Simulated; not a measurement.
# Co2AlPr2, PBE +U with spin-orbit coupling: a self-consistent calculation at fixed positions

Program: an electronic-structure code (development build), plane waves with its own PAW datasets. The cell is a crystal's, with a point defect. It was generated, and needn't be a real material.

## Input

Lengths are in Å, energies in eV and positions fractional. Keys for the starting density, mixing and convergence are left out.

```yaml
crystal:
  lattice:
    - [-0.103799, 5.643201, -0.209204]
    - [4.037557, -0.077467, 0.03105]
    - [1.934255, 2.946911, -4.509161]
  atoms:
    - { symbol: Co, position: [0.775838, 0.460684, 0.983807], spin: 3, spin_axis: [0.33795, 0.51488, -0.78784] }
    - { symbol: Al, position: [0.198556, 0.572033, 0.999727] }
    - { symbol: Pr, position: [0.206298, 0.730043, 0.415975], spin: 2, spin_axis: [0.33795, 0.51488, -0.78784] }
    - { symbol: Pr, position: [0.652162, 0.168321, 0.627355], spin: 2, spin_axis: [0.33795, 0.51488, -0.78784] }
    - { symbol: Co, position: [0.996072, 0.052804, 0.069074], spin: 3, spin_axis: [0.33795, 0.51488, -0.78784] }
kpoints:
  mp_grid: { grid: [4, 5, 4], shift: [0.5, 0.5, 0.0] }
magnetization:
  noncollinear: true
  spin_orbit: true
scf:
  occupations: { method: fermi_dirac, width: 0.0695 }
hamiltonian:
  pseudopotentials: { kind: paw_fr }
  xc: pbe
  hubbard:
    projectors: all-electron-ortho-atomic
    sites:
      - { species: Co, l: d, u: 7.64, j: 0.55 }
      - { species: Pr, l: f, u: 5.56, j: 0.87 }
basis:
  ecutwfc: 420
```

## Result

- Free energy: -24665.7056 eV per cell, -4933.1411 eV per atom (its zero depends on the PAW datasets)
- Energy extrapolated to zero smearing: -24665.6721 eV per cell
- Valence electrons: 63
- k-points at the start of the run: 80
- Spin: spinor wavefunctions
- Total spin moment of the cell: about (-2.2, -1.6, -0.5) μB

Electrons near each atom are the smooth valence density's integral over a sphere (radii in Å: Co 1.39, Al 1.40, Pr 1.40). The spheres may overlap, only waves up to 11 Å⁻¹ are summed, and the values aren't ionic charges. The spin moments are the program's own, under a smooth weight round each atom that overlaps its neighbours', so an atom can show some of a neighbour's spin and they needn't add up to the total.

| Atom | Electrons | Spin moment (x, y, z), μB |
|---|---|---|
| Co 1 | 16.65 | -1.43, -0.88, -0.56 |
| Al 2 | 2.78 | 0.01, 0.01, 0.01 |
| Pr 3 | 10.61 | 0.17, 0.11, 0.03 |
| Pr 4 | 10.58 | 0.13, 0.14, -0.01 |
| Co 5 | 16.90 | -1.32, -1.12, 0.03 |

Eigenvalues of the Hubbard occupation matrices (spin and orbital together):

- Co 1 3d: 0.03 0.04 0.93 0.94 0.95 0.95 0.96 0.96 0.97 0.98
- Pr 3 4f: 0.00 0.00 0.00 0.00 0.01 0.01 0.01 0.01 0.01 0.01 0.01 0.02 0.99 0.99
- Pr 4 4f: 0.00 0.00 0.00 0.00 0.00 0.01 0.01 0.01 0.01 0.01 0.01 0.02 0.99 0.99
- Co 5 3d: 0.03 0.07 0.93 0.94 0.95 0.95 0.96 0.96 0.97 0.98

Long-wave Fourier components of the smooth valence density, as the integral over the cell of the density times exp(-iG·r), in electrons:

| h k l | d, Å | Re | Im |
|---|---|---|---|
| 1 0 1 | 4.912 | 6.97 | 4.66 |
| 1 0 0 | 4.594 | 15.1 | 12.2 |
| 0 0 1 | 4.411 | 16.1 | -2.85 |
| 0 1 0 | 3.688 | 1.34 | -6.48 |
| 0 1 1 | 3.652 | 2.41 | -12.6 |
| 1 -1 0 | 3.338 | -6.23 | -8.53 |
| 1 1 1 | 3.224 | 2.68 | -27.9 |
| 2 0 1 | 2.814 | 6.06 | 4.41 |
| 1 -1 1 | 2.734 | 15.6 | -12.2 |
| 1 0 2 | 2.689 | 15.9 | 4.23 |
| 1 1 2 | 2.643 | 12.6 | -19.5 |
| 1 -1 -1 | 2.595 | 9.11 | 0.09 |
| 1 1 0 | 2.564 | 17.8 | -9.34 |
| 1 0 -1 | 2.531 | 18.5 | 19.4 |

This state isn't known to be the ground state. An open f shell has many self-consistent states, and a run often ends in a higher one.
